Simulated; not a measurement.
# HgK4P2, a composed functional: a self-consistent calculation at fixed positions

Program: an electronic-structure code (development build), plane waves with its own PAW datasets. The cell is a crystal's, with a point defect. It was generated, and needn't be a real material.

## Input

Lengths are in Å, energies in eV and positions fractional. Keys for the starting density, mixing and convergence are left out.

```yaml
crystal:
  lattice:
    - [2.782049, 4.901438, 0.014016]
    - [-2.810271, 4.917731, 0.016252]
    - [0.005861, -3.245342, 8.857039]
  atoms:
    - { symbol: Hg, position: [0.395721, 0.359127, 0.149123] }
    - { symbol: K, position: [0.619082, 0.601814, 0.83871] }
    - { symbol: K, position: [0.989161, 0.997166, 0.99307] }
    - { symbol: P, position: [0.098305, 0.085588, 0.271352] }
    - { symbol: P, position: [0.916649, 0.893992, 0.728295] }
    - { symbol: K, position: [0.227496, 0.219696, 0.628912] }
    - { symbol: K, position: [0.778758, 0.796351, 0.391049] }
kpoints:
  mp_grid: { grid: [2, 2, 1], shift: [0, 0, 0] }
magnetization:
  spin_polarized: false
scf:
  occupations: { method: fermi_dirac }
hamiltonian:
  pseudopotentials: { kind: paw }
  xc: { preset: r2scan0, exx: 0.212 }
total_charge: 1
basis:
  ecutwfc: 500
```

## Result

The hybrid ran on the mesh above. Its free energy and density were then corrected to a 4×4×2 mesh, by adding the change that an r2SCAN run showed between the two meshes.

- Free energy: -21515.6203 eV per cell, -3073.6600 eV per atom (its zero depends on the PAW datasets)
- Valence electrons: 65
- k-points at the start of the run: 4
- Spin: not polarised

Electrons near each atom are the smooth valence density's integral over a sphere (radii in Å: Hg 1.40, K 1.40, P 1.39). The spheres may overlap, only waves up to 11 Å⁻¹ are summed, and the values aren't ionic charges.

| Atom | Electrons |
|---|---|
| Hg 1 | 18.42 |
| K 2 | 7.81 |
| K 3 | 8.14 |
| P 4 | 4.08 |
| P 5 | 4.29 |
| K 6 | 7.83 |
| K 7 | 7.82 |

Long-wave Fourier components of the smooth valence density, as its integral over the cell times exp(-iG·r), in electrons:

| h k l | d, Å | Re | Im |
|---|---|---|---|
| 0 0 1 | 8.867 | 10.4 | -7.06 |
| 1 1 -1 | 4.823 | 0.59 | 5.92 |
| 0 1 0 | 4.795 | 0.06 | -8.32 |
| 1 0 0 | 4.771 | -3.05 | -5.25 |
| 1 1 0 | 4.615 | -1.24 | 11.1 |
| 0 1 -1 | 4.569 | 3.16 | -9.22 |
| 1 0 -1 | 4.551 | 0.58 | -10.1 |
| 0 0 2 | 4.434 | -6.86 | -8.98 |
| 1 1 -2 | 3.938 | -13.8 | -2.28 |
| 0 1 1 | 3.937 | -12.4 | -1.96 |
| 1 0 1 | 3.922 | -11.2 | 2.90 |
| 1 1 1 | 3.619 | 28.9 | 5.30 |
| 0 1 -2 | 3.586 | 30.9 | -2.58 |
| 1 0 -2 | 3.579 | 29.5 | -4.91 |

This state isn't known to be the ground state.
